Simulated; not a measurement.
# Sr4Tl2As4, a composed functional: a self-consistent calculation at fixed positions

Program: an electronic-structure code (development build), plane waves with its own PAW datasets. The cell is a known structure type with other elements put in, at an estimated volume. It was generated, and needn't be a real material.

## Input

Lengths are in Å, energies in eV and positions fractional. Keys for the starting density, mixing and convergence are left out.

```yaml
crystal:
  lattice:
    - [4.557349, 0.0, 0.0]
    - [2.278674, -8.663872, 0.0]
    - [0.0, 0.0, -7.778726]
  atoms:
    - { symbol: Sr, position: [0.29708, 0.40584, 0.39476] }
    - { symbol: Sr, position: [0.70292, 0.59416, 0.89476] }
    - { symbol: Sr, position: [0.46603, 0.06794, 0.73448] }
    - { symbol: Sr, position: [0.53397, 0.93206, 0.23448] }
    - { symbol: Tl, position: [0.09575, 0.8085, 0.57788] }
    - { symbol: Tl, position: [0.90425, 0.1915, 0.07788] }
    - { symbol: As, position: [0.06294, 0.87412, 0.94128] }
    - { symbol: As, position: [0.93706, 0.12588, 0.44128] }
    - { symbol: As, position: [0.32509, 0.34982, 0.98596] }
    - { symbol: As, position: [0.67491, 0.65018, 0.48596] }
kpoints:
  mp_grid: { grid: [4, 2, 3], shift: [0.0, 0.0, 0.5] }
magnetization:
  spin_polarized: false
scf:
  occupations: { method: fermi_dirac }
  lower_state_search: "off"
hamiltonian:
  pseudopotentials: { kind: paw }
  xc: { exchange: r2scan, correlation: pbesol }
basis:
  ecutwfc: 500
```

## Result

- Free energy: -56684.0012 eV per cell, -5668.4001 eV per atom (its zero depends on the PAW datasets)
- Energy extrapolated to zero smearing: -56683.9350 eV per cell
- Valence electrons: 126
- k-points at the start of the run: 12
- Spin: not polarised

Electrons near each atom are the smooth valence density's integral over a sphere (radii in Å: Sr 1.40, Tl 1.40, As 1.40). The spheres may overlap, only waves up to 11 Å⁻¹ are summed, and the values aren't ionic charges.

| Atom | Electrons |
|---|---|
| Sr 1 | 7.98 |
| Sr 2 | 7.98 |
| Sr 3 | 8.02 |
| Sr 4 | 8.02 |
| Tl 5 | 11.37 |
| Tl 6 | 11.37 |
| As 7 | 14.10 |
| As 8 | 14.10 |
| As 9 | 14.13 |
| As 10 | 14.13 |

Long-wave Fourier components of the smooth valence density, as its integral over the cell times exp(-iG·r), in electrons:

| h k l | d, Å | Re | Im |
|---|---|---|---|
| 0 1 0 | 8.664 | 13.3 | 0.00 |
| 0 1 1 | 5.788 | -13.3 | -14.1 |
| 0 1 -1 | 5.788 | 13.3 | -14.1 |
| 1 0 0 | 4.407 | 10.6 | 0.00 |
| 1 1 0 | 4.407 | 10.6 | 0.00 |
| 0 2 0 | 4.332 | -8.40 | 0.00 |
| 0 0 2 | 3.889 | 41.6 | 14.8 |
| 1 0 1 | 3.835 | 5.19 | -11.6 |
| 1 0 -1 | 3.835 | -5.19 | -11.6 |
| 1 1 1 | 3.835 | -5.19 | 11.6 |
| 1 1 -1 | 3.835 | 5.19 | 11.6 |
| 0 2 1 | 3.785 | -0.41 | 26.0 |
| 0 2 -1 | 3.785 | 0.41 | 26.0 |
| 1 -1 0 | 3.578 | 26.7 | 0.00 |

This state isn't known to be the ground state.
